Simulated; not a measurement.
# PaNa3F8, PBE +U: a self-consistent calculation at fixed positions

Program: an electronic-structure code (development build), plane waves with its own PAW datasets. The cell matches entry 1527191 of the Crystallography Open Database, at 0.999 times its volume per atom.

## Input

Lengths are in Å, energies in eV and positions fractional. Keys for the starting density, mixing and convergence are left out.

```yaml
crystal:
  lattice:
    - [0.0, 5.490395, 0.0]
    - [5.490395, 0.0, 0.0]
    - [2.745198, 2.745198, -5.482399]
  atoms:
    - { symbol: Pa, position: [0.0, 0.0, 0.0] }
    - { symbol: Na, position: [0.75, 0.25, 0.5] }
    - { symbol: Na, position: [0.25, 0.75, 0.5] }
    - { symbol: F, position: [0.3489, 0.3489, 0.7748] }
    - { symbol: F, position: [0.3489, 0.8763, 0.7748] }
    - { symbol: F, position: [0.8763, 0.8763, 0.7748] }
    - { symbol: F, position: [0.8763, 0.3489, 0.7748] }
    - { symbol: F, position: [0.6511, 0.1237, 0.2252] }
    - { symbol: F, position: [0.6511, 0.6511, 0.2252] }
    - { symbol: F, position: [0.1237, 0.6511, 0.2252] }
    - { symbol: F, position: [0.1237, 0.1237, 0.2252] }
    - { symbol: Na, position: [0.5, 0.5, 0.0] }
kpoints:
  mp_grid: { grid: [4, 4, 4], shift: [0.0, 0.0, 0.0] }
magnetization:
  spin_polarized: false
scf:
  occupations: { method: gaussian, width: 0.1836 }
  lower_state_search: "off"
hamiltonian:
  pseudopotentials: { kind: paw }
  xc: pbe
  hubbard:
    projectors: all-electron-ortho-atomic
    sites: [{ species: Pa, l: f, u_eff: 6.36 }]
basis:
  ecutwfc: 420
```

## Result

- Free energy: -24588.4945 eV per cell, -2049.0412 eV per atom (its zero depends on the PAW datasets)
- Energy extrapolated to zero smearing: -24588.4945 eV per cell
- Valence electrons: 96
- k-points at the start of the run: 13
- Spin: not polarised

Electrons near each atom are the smooth valence density's integral over a sphere (radii in Å: Pa 1.40, Na 1.40, F 0.96). The spheres may overlap, only waves up to 11 Å⁻¹ are summed, and the values aren't ionic charges.

| Atom | Electrons |
|---|---|
| Pa 1 | 9.63 |
| Na 2 | 8.27 |
| Na 3 | 8.27 |
| F 4 | 6.74 |
| F 5 | 6.74 |
| F 6 | 6.74 |
| F 7 | 6.74 |
| F 8 | 6.74 |
| F 9 | 6.74 |
| F 10 | 6.74 |
| F 11 | 6.74 |
| Na 12 | 8.35 |

Eigenvalues of the Hubbard occupation matrices (for one spin):

- Pa 1 5f: 0.05 0.05 0.05 0.07 0.07 0.07 0.15

Long-wave Fourier components of the smooth valence density, as its integral over the cell times exp(-iG·r), in electrons:

| h k l | d, Å | Re | Im |
|---|---|---|---|
| 0 0 1 | 5.482 | 9.14 | 0.00 |
| 1 0 0 | 4.909 | 3.78 | 0.00 |
| 0 1 0 | 4.909 | 3.78 | 0.00 |
| 0 1 1 | 4.909 | 3.78 | 0.00 |
| 1 0 1 | 4.909 | 3.78 | 0.00 |
| 1 -1 0 | 3.882 | -0.45 | 0.00 |
| 1 1 1 | 3.882 | -0.45 | 0.00 |
| 1 -1 -1 | 3.168 | 25.5 | 0.00 |
| 1 1 0 | 3.168 | 25.5 | 0.00 |
| 1 -1 1 | 3.168 | 25.5 | 0.00 |
| 1 1 2 | 3.168 | 25.5 | 0.00 |
| 1 0 -1 | 3.042 | -4.10 | 0.00 |
| 0 1 2 | 3.042 | -4.10 | 0.00 |
| 0 1 -1 | 3.042 | -4.10 | 0.00 |

This state isn't known to be the ground state.
